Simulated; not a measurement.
# F6NaBi, a composed functional: a self-consistent calculation at fixed positions

Program: an electronic-structure code (development build), plane waves with its own PAW datasets. The cell is a crystal's, with a point defect. It was generated, and needn't be a real material. It carries a charge of +1 e.

## Input

Lengths are in Å, energies in eV and positions fractional. Keys for the starting density, mixing and convergence are left out.

```yaml
crystal:
  lattice:
    - [5.487216, -0.038397, -0.013698]
    - [-2.776861, 4.761667, 0.025244]
    - [0.00951, -3.142013, 5.037941]
  atoms:
    - { symbol: F, position: [0.016591, 0.986017, 0.975544] }
    - { symbol: Na, position: [0.51673, 0.00488, 0.503277] }
    - { symbol: F, position: [0.377294, 0.197493, 0.239056] }
    - { symbol: F, position: [0.00896, 0.423341, 0.235121] }
    - { symbol: F, position: [0.823869, 0.854824, 0.240424] }
    - { symbol: Bi, position: [0.590496, 0.779655, 0.748506] }
    - { symbol: F, position: [0.9753, 0.55465, 0.753665] }
    - { symbol: F, position: [0.20264, 0.167989, 0.755245] }
kpoints:
  mp_grid: { grid: [4, 5, 4], shift: [0.5, 0.0, 0.5] }
magnetization:
  spin_polarized: false
scf:
  occupations: { method: fermi_dirac }
  lower_state_search: "off"
hamiltonian:
  pseudopotentials: { kind: paw }
  xc: { exchange: { rpw86: 0.73, rpbe: 0.27 }, correlation: lyp }
total_charge: 1
basis:
  ecutwfc: 420
```

## Result

- Free energy: -18823.6360 eV per cell, -2352.9545 eV per atom (its zero depends on the PAW datasets)
- Energy extrapolated to zero smearing: -18823.4256 eV per cell
- Valence electrons: 65
- k-points at the start of the run: 40
- Spin: not polarised

Electrons near each atom are the smooth valence density's integral over a sphere (radii in Å: F 0.96, Na 1.40, Bi 1.40). The spheres may overlap, only waves up to 11 Å⁻¹ are summed, and the values aren't ionic charges.

| Atom | Electrons |
|---|---|
| F 1 | 6.46 |
| Na 2 | 8.31 |
| F 3 | 6.43 |
| F 4 | 6.39 |
| F 5 | 6.40 |
| Bi 6 | 12.19 |
| F 7 | 6.45 |
| F 8 | 6.45 |

Long-wave Fourier components of the smooth valence density, as the integral over the cell of the density times exp(-iG·r), in electrons:

| h k l | d, Å | Re | Im |
|---|---|---|---|
| 0 0 1 | 5.050 | 0.17 | 5.65 |
| 1 -1 0 | 4.568 | 6.45 | 3.43 |
| 0 1 -1 | 4.516 | 9.07 | 0.26 |
| 1 0 0 | 4.506 | 2.59 | 1.57 |
| 0 1 0 | 4.033 | 12.5 | 2.80 |
| 1 -1 1 | 4.027 | 7.27 | -0.30 |
| 1 0 -1 | 4.007 | 13.1 | 2.43 |
| 1 -1 -1 | 2.980 | 16.2 | -2.75 |
| 1 0 1 | 2.954 | 13.4 | -4.03 |
| 0 1 -2 | 2.948 | 12.5 | -2.71 |
| 1 -2 1 | 2.756 | -1.13 | 0.94 |
| 2 -1 0 | 2.743 | -6.01 | -5.32 |
| 1 1 -1 | 2.723 | -2.49 | 0.74 |
| 0 1 1 | 2.562 | -8.68 | -0.16 |

This state isn't known to be the ground state.
